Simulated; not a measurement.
# Pr2Pd2K2O6, PBE: a self-consistent calculation at fixed positions

Program: an electronic-structure code (development build), plane waves with its own PAW datasets. The cell is disordered. It was generated, and needn't be a real material.

## Input

Lengths are in Å, energies in eV and positions fractional. Keys for the starting density, mixing and convergence are left out.

```yaml
crystal:
  lattice:
    - [5.618899, -0.673683, -0.86036]
    - [-0.916106, 7.370327, 0.064842]
    - [-0.199096, -0.641411, 5.214793]
  atoms:
    - { symbol: Pr, position: [0.621703, 0.605723, 0.45672] }
    - { symbol: Pr, position: [0.426506, 0.817372, 0.953055] }
    - { symbol: Pd, position: [0.823279, 0.523694, 0.98169] }
    - { symbol: Pd, position: [0.144768, 0.800269, 0.411274] }
    - { symbol: K, position: [0.946607, 0.173516, 0.122803] }
    - { symbol: K, position: [0.337112, 0.231623, 0.705559] }
    - { symbol: O, position: [0.534276, 0.926834, 0.451673] }
    - { symbol: O, position: [0.932464, 0.798924, 0.871843] }
    - { symbol: O, position: [0.856074, 0.939566, 0.435515] }
    - { symbol: O, position: [0.720797, 0.12753, 0.647677] }
    - { symbol: O, position: [0.152821, 0.509113, 0.353111] }
    - { symbol: O, position: [0.606457, 0.257487, 0.33073] }
kpoints:
  mp_grid: { grid: [4, 3, 4], shift: [0.5, 0.0, 0.5] }
magnetization:
  spin_polarized: false
scf:
  occupations: { method: fermi_dirac }
  lower_state_search: "off"
hamiltonian:
  pseudopotentials: { kind: paw }
  xc: pbe
basis:
  ecutwfc: 420
```

## Result

- Free energy: -34286.5990 eV per cell, -2857.2166 eV per atom (its zero depends on the PAW datasets)
- Energy extrapolated to zero smearing: -34286.1396 eV per cell
- Valence electrons: 116
- k-points at the start of the run: 24
- Spin: not polarised

Electrons near each atom are the smooth valence density's integral over a sphere (radii in Å: Pr 1.40, Pd 1.40, K 1.40, O 0.95). The spheres may overlap, only waves up to 11 Å⁻¹ are summed, and the values aren't ionic charges.

| Atom | Electrons |
|---|---|
| Pr 1 | 10.40 |
| Pr 2 | 10.33 |
| Pd 3 | 17.14 |
| Pd 4 | 17.28 |
| K 5 | 7.96 |
| K 6 | 7.90 |
| O 7 | 5.48 |
| O 8 | 5.46 |
| O 9 | 5.46 |
| O 10 | 5.36 |
| O 11 | 5.48 |
| O 12 | 5.39 |

Long-wave Fourier components of the smooth valence density, as its integral over the cell times exp(-iG·r), in electrons:

| h k l | d, Å | Re | Im |
|---|---|---|---|
| 0 1 0 | 7.124 | -0.67 | 20.4 |
| 1 0 0 | 5.440 | 5.09 | 12.6 |
| 0 0 1 | 5.117 | -10.5 | -9.08 |
| 1 -1 0 | 5.005 | -11.4 | -14.8 |
| 0 1 -1 | 4.501 | -17.9 | -8.08 |
| 1 0 -1 | 4.178 | 11.1 | 18.9 |
| 0 1 1 | 3.880 | -8.51 | -2.74 |
| 1 1 0 | 3.861 | 5.12 | -2.23 |
| 1 -1 -1 | 3.728 | -6.58 | -10.2 |
| 0 2 0 | 3.562 | -7.84 | 1.45 |
| 1 1 -1 | 3.492 | -12.9 | -10.7 |
| 1 -1 1 | 3.445 | 1.44 | 4.30 |
| 1 -2 0 | 3.421 | -11.8 | 19.8 |
| 1 0 1 | 3.396 | 5.22 | 4.05 |

This state isn't known to be the ground state.
